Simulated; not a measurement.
# Pd4As4S4, PBE: a self-consistent calculation at fixed positions

Program: an electronic-structure code (development build), plane waves with its own PAW datasets. The cell is disordered. It was generated, and needn't be a real material.

## Input

Lengths are in Å, energies in eV and positions fractional. Keys for the starting density, mixing and convergence are left out.

```yaml
crystal:
  lattice:
    - [5.782347, -0.922487, -0.0639]
    - [-0.558947, 6.749987, -0.873087]
    - [0.244677, -0.234728, 5.724659]
  atoms:
    - { symbol: Pd, position: [0.615166, 0.528121, 0.831123] }
    - { symbol: Pd, position: [0.720585, 0.169429, 0.540908] }
    - { symbol: Pd, position: [0.001203, 0.835298, 0.161767] }
    - { symbol: Pd, position: [0.300833, 0.420689, 0.425202] }
    - { symbol: As, position: [0.440572, 0.104845, 0.133814] }
    - { symbol: As, position: [0.519066, 0.768336, 0.245516] }
    - { symbol: As, position: [0.327083, 0.789041, 0.79201] }
    - { symbol: As, position: [0.90128, 0.196971, 0.093422] }
    - { symbol: S, position: [0.043147, 0.450517, 0.817781] }
    - { symbol: S, position: [0.933362, 0.594036, 0.488944] }
    - { symbol: S, position: [0.887322, 0.908413, 0.74432] }
    - { symbol: S, position: [0.252771, 0.041758, 0.543253] }
kpoints:
  mp_grid: { grid: [3, 3, 3], shift: [0.5, 0.0, 0.0] }
magnetization:
  spin_polarized: false
scf:
  occupations: { method: fermi_dirac }
  lower_state_search: "off"
hamiltonian:
  pseudopotentials: { kind: paw }
  xc: pbe
basis:
  ecutwfc: 420
```

## Result

- Free energy: -50920.5426 eV per cell, -4243.3786 eV per atom (its zero depends on the PAW datasets)
- Energy extrapolated to zero smearing: -50920.4231 eV per cell
- Valence electrons: 156
- k-points at the start of the run: 14
- Spin: not polarised

Electrons near each atom are the smooth valence density's integral over a sphere (radii in Å: Pd 1.40, As 1.40, S 1.32). The spheres may overlap, only waves up to 11 Å⁻¹ are summed, and the values aren't ionic charges.

| Atom | Electrons |
|---|---|
| Pd 1 | 17.10 |
| Pd 2 | 17.13 |
| Pd 3 | 17.15 |
| Pd 4 | 17.11 |
| As 5 | 13.97 |
| As 6 | 13.81 |
| As 7 | 13.88 |
| As 8 | 13.87 |
| S 9 | 5.26 |
| S 10 | 5.21 |
| S 11 | 5.25 |
| S 12 | 5.24 |

Long-wave Fourier components of the smooth valence density, as its integral over the cell times exp(-iG·r), in electrons:

| h k l | d, Å | Re | Im |
|---|---|---|---|
| 0 1 0 | 6.544 | 5.91 | 2.99 |
| 1 0 0 | 5.692 | -12.3 | 2.69 |
| 0 0 1 | 5.650 | 2.66 | -10.4 |
| 1 -1 0 | 4.894 | -5.47 | 6.11 |
| 0 1 -1 | 4.682 | 13.4 | 32.0 |
| 1 0 -1 | 4.015 | 11.7 | 9.40 |
| 1 0 1 | 4.004 | -0.47 | 0.05 |
| 0 1 1 | 3.961 | 6.36 | -4.33 |
| 1 -1 1 | 3.947 | 8.62 | -18.4 |
| 1 1 0 | 3.872 | 20.8 | 1.43 |
| 1 -1 -1 | 3.493 | -2.28 | -4.60 |
| 1 1 -1 | 3.356 | -9.98 | -36.9 |
| 0 2 0 | 3.272 | -12.0 | -2.70 |
| 1 -2 0 | 3.173 | -31.3 | -18.8 |

This state isn't known to be the ground state.
